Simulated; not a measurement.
# AsO7AuSe2, a composed functional: a self-consistent calculation at fixed positions

Program: an electronic-structure code (development build), plane waves with its own PAW datasets. The cell is a crystal's, with a point defect. It was generated, and needn't be a real material.

## Input

Lengths are in Å, energies in eV and positions fractional. Keys for the starting density, mixing and convergence are left out.

```yaml
crystal:
  lattice:
    - [0.031935, 5.134328, 0.025319]
    - [5.288388, -2.53421, -0.013302]
    - [3.239331, -0.011945, -6.323458]
  atoms:
    - { symbol: As, position: [0.497318, 0.002531, 0.502286] }
    - { symbol: O, position: [0.673241, 0.346674, 0.07415] }
    - { symbol: O, position: [0.315252, 0.649666, 0.927531] }
    - { symbol: Au, position: [0.009049, 0.006237, 0.996256] }
    - { symbol: O, position: [0.380564, 0.236842, 0.787541] }
    - { symbol: O, position: [0.131767, 0.766096, 0.207393] }
    - { symbol: O, position: [0.86376, 0.22921, 0.791144] }
    - { symbol: Se, position: [0.698339, 0.393127, 0.840372] }
    - { symbol: Se, position: [0.301371, 0.610241, 0.158319] }
    - { symbol: O, position: [0.861435, 0.706617, 0.66824] }
    - { symbol: O, position: [0.135253, 0.288624, 0.335178] }
kpoints:
  mp_grid: { grid: [4, 4, 3], shift: [0.0, 0.5, 0.0] }
magnetization:
  spin_polarized: false
scf:
  occupations: { method: gaussian, width: 0.2541 }
  lower_state_search: "off"
hamiltonian:
  pseudopotentials: { kind: paw }
  xc: { exchange: { rpbe: 0.28, b88: 0.72 }, correlation: lyp }
total_charge: -1
basis:
  ecutwfc: 420
```

## Result

- Free energy: -32951.7720 eV per cell, -2995.6156 eV per atom (its zero depends on the PAW datasets)
- Energy extrapolated to zero smearing: -32951.6542 eV per cell
- Valence electrons: 109
- k-points at the start of the run: 24
- Spin: not polarised

Electrons near each atom are the smooth valence density's integral over a sphere (radii in Å: As 1.40, O 0.95, Au 1.40, Se 1.40). The spheres may overlap, only waves up to 11 Å⁻¹ are summed, and the values aren't ionic charges.

| Atom | Electrons |
|---|---|
| As 1 | 13.34 |
| O 2 | 5.90 |
| O 3 | 5.93 |
| Au 4 | 18.43 |
| O 5 | 5.92 |
| O 6 | 5.94 |
| O 7 | 5.92 |
| Se 8 | 19.15 |
| Se 9 | 18.15 |
| O 10 | 5.89 |
| O 11 | 5.81 |

Long-wave Fourier components of the smooth valence density, as its integral over the cell times exp(-iG·r), in electrons:

| h k l | d, Å | Re | Im |
|---|---|---|---|
| 0 0 1 | 6.323 | 27.4 | 6.07 |
| 0 1 1 | 5.042 | 4.86 | -0.48 |
| 0 1 0 | 4.720 | -0.06 | -5.87 |
| 1 0 0 | 4.540 | 0.20 | -4.71 |
| 1 -1 0 | 4.481 | -8.85 | -4.87 |
| 1 0 1 | 4.122 | -11.1 | -5.07 |
| 1 -1 -1 | 4.120 | -6.55 | -4.22 |
| 0 1 2 | 3.454 | 49.3 | 4.02 |
| 1 0 -1 | 3.367 | 37.5 | 1.68 |
| 1 -1 1 | 3.320 | 28.8 | 2.25 |
| 0 0 2 | 3.161 | 2.42 | 2.08 |
| 0 1 -1 | 3.155 | -24.3 | -1.62 |
| 1 1 1 | 2.926 | 50.6 | -3.14 |
| 1 -1 -2 | 2.910 | -1.54 | 0.64 |

This state isn't known to be the ground state.
